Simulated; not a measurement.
# GaNi2HfLi4Te2, r2SCAN: a self-consistent calculation at fixed positions

Program: an electronic-structure code (development build), plane waves with its own PAW datasets. The cell is a stack of two films. It was generated, and needn't be a real material.

## Input

Lengths are in Å, energies in eV and positions fractional. Keys for the starting density, mixing and convergence are left out.

```yaml
crystal:
  lattice:
    - [4.322502, 0.037488, 0.021518]
    - [2.128785, -3.810534, 0.075288]
    - [0.057629, -0.199554, 11.869938]
  atoms:
    - { symbol: Ga, position: [0.476733, 0.720549, 0.236475] }
    - { symbol: Ni, position: [0.464198, 0.62815, 0.026221] }
    - { symbol: Ni, position: [0.09498, 0.331462, 0.161408] }
    - { symbol: Hf, position: [0.788063, 0.983273, 0.099221] }
    - { symbol: Li, position: [0.628312, 0.970861, 0.502829] }
    - { symbol: Li, position: [0.947295, 0.333056, 0.878491] }
    - { symbol: Li, position: [0.971784, 0.317221, 0.349883] }
    - { symbol: Li, position: [0.252789, 0.665937, 0.695557] }
    - { symbol: Te, position: [0.334647, 0.69766, 0.462895] }
    - { symbol: Te, position: [0.691517, 0.966649, 0.792138] }
kpoints:
  mp_grid: { grid: [5, 5, 2], shift: [0.0, 0.0, 0.5] }
magnetization:
  spin_polarized: false
scf:
  occupations: { method: fermi_dirac }
  lower_state_search: "off"
hamiltonian:
  pseudopotentials: { kind: paw }
  xc: r2scan
basis:
  ecutwfc: 500
```

## Result

- Free energy: -46028.2241 eV per cell, -4602.8224 eV per atom (its zero depends on the PAW datasets)
- Energy extrapolated to zero smearing: -46028.1726 eV per cell
- Valence electrons: 119
- k-points at the start of the run: 25
- Spin: not polarised

Electrons near each atom are the smooth valence density's integral over a sphere (radii in Å: Ga 1.40, Ni 1.38, Hf 1.40, Li 1.40, Te 1.40). The spheres may overlap, only waves up to 11 Å⁻¹ are summed, and the values aren't ionic charges.

| Atom | Electrons |
|---|---|
| Ga 1 | 12.19 |
| Ni 2 | 17.53 |
| Ni 3 | 17.76 |
| Hf 4 | 23.98 |
| Li 5 | 3.07 |
| Li 6 | 2.80 |
| Li 7 | 2.92 |
| Li 8 | 2.73 |
| Te 9 | 14.36 |
| Te 10 | 14.24 |

Long-wave Fourier components of the smooth valence density, as its integral over the cell times exp(-iG·r), in electrons:

| h k l | d, Å | Re | Im |
|---|---|---|---|
| 0 0 1 | 11.864 | 33.9 | -31.5 |
| 0 0 2 | 5.932 | 4.46 | -27.8 |
| 0 0 3 | 3.955 | -27.3 | -33.7 |
| 0 1 0 | 3.827 | 6.52 | 21.3 |
| 1 0 0 | 3.792 | -14.7 | 7.25 |
| 1 1 0 | 3.736 | 8.98 | 0.17 |
| 0 1 1 | 3.679 | 5.89 | 4.13 |
| 1 0 -1 | 3.620 | 9.57 | 22.5 |
| 0 1 -1 | 3.607 | 5.77 | -13.1 |
| 1 0 1 | 3.604 | -7.21 | 15.0 |
| 1 1 1 | 3.589 | -19.0 | 4.07 |
| 1 1 -1 | 3.538 | 12.3 | 7.74 |
| 0 1 2 | 3.267 | -12.8 | 7.69 |
| 1 0 -2 | 3.206 | -16.3 | 3.27 |

This state isn't known to be the ground state.
